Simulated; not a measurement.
# ReF2, PBE0: a self-consistent calculation at fixed positions

Program: an electronic-structure code (development build), plane waves with its own PAW datasets. The system is an isolated atom, molecule or cluster in a periodic box.

## Input

Lengths are in Å, energies in eV and positions fractional. Keys for the starting density, mixing and convergence are left out.

```yaml
crystal:
  lattice:
    - [12.297898, 0.0, 0.0]
    - [0.0, 11.690449, 0.0]
    - [0.0, 0.0, 10.685228]
  atoms:
    - { symbol: Re, position: [0.501013074, 0.499121096, 0.501362872], spin: 2 }
    - { symbol: F, position: [0.37486754, 0.605653913, 0.431444483] }
    - { symbol: F, position: [0.62513246, 0.394346087, 0.568555517] }
kpoints:
  mp_grid: { grid: [1, 1, 1], shift: [0, 0, 0] }
magnetization:
  spin_polarized: true
scf:
  occupations: { method: gaussian, width: 0.1805 }
hamiltonian:
  pseudopotentials: { kind: paw }
  xc: pbe0
basis:
  ecutwfc: 420
```

## Result

- Free energy: -12477.9966 eV per cell, -4159.3322 eV per atom (its zero depends on the PAW datasets)
- Valence electrons: 29
- k-points at the start of the run: 1
- Spin: collinear
- Total spin moment of the cell: about 5.0 μB

Electrons near each atom are the smooth valence density's integral over a sphere (radii in Å: Re 1.40, F 0.96). The spheres may overlap, only waves up to 11 Å⁻¹ are summed, and the values aren't ionic charges. The spin moments are the program's own, from other spheres that don't overlap.

| Atom | Electrons | Spin moment, μB |
|---|---|---|
| Re 1 | 12.94 | 2.47 |
| F 2 | 6.66 | 0.06 |
| F 3 | 6.67 | 0.07 |

Long-wave Fourier components of the smooth valence density, as its integral over the cell times exp(-iG·r), in electrons:

| h k l | d, Å | Re | Im |
|---|---|---|---|
| 1 0 0 | 12.298 | -23.9 | 0.08 |
| 0 1 0 | 11.690 | -25.0 | -0.07 |
| 0 0 1 | 10.685 | -26.6 | 0.11 |
| 1 1 0 | 8.473 | 27.3 | -0.01 |
| 1 -1 0 | 8.473 | 14.8 | -0.14 |
| 1 0 1 | 8.066 | 17.9 | -0.18 |
| 1 0 -1 | 8.066 | 26.3 | 0.03 |
| 0 1 1 | 7.887 | 26.7 | -0.04 |
| 0 1 -1 | 7.887 | 19.4 | 0.17 |
| 1 1 1 | 6.639 | -24.3 | 0.11 |
| 1 1 -1 | 6.639 | -25.8 | -0.09 |
| 1 -1 1 | 6.639 | -8.16 | 0.24 |
| 1 -1 -1 | 6.639 | -19.8 | 0.03 |
| 2 0 0 | 6.149 | 12.2 | -0.14 |

This state isn't known to be the ground state.
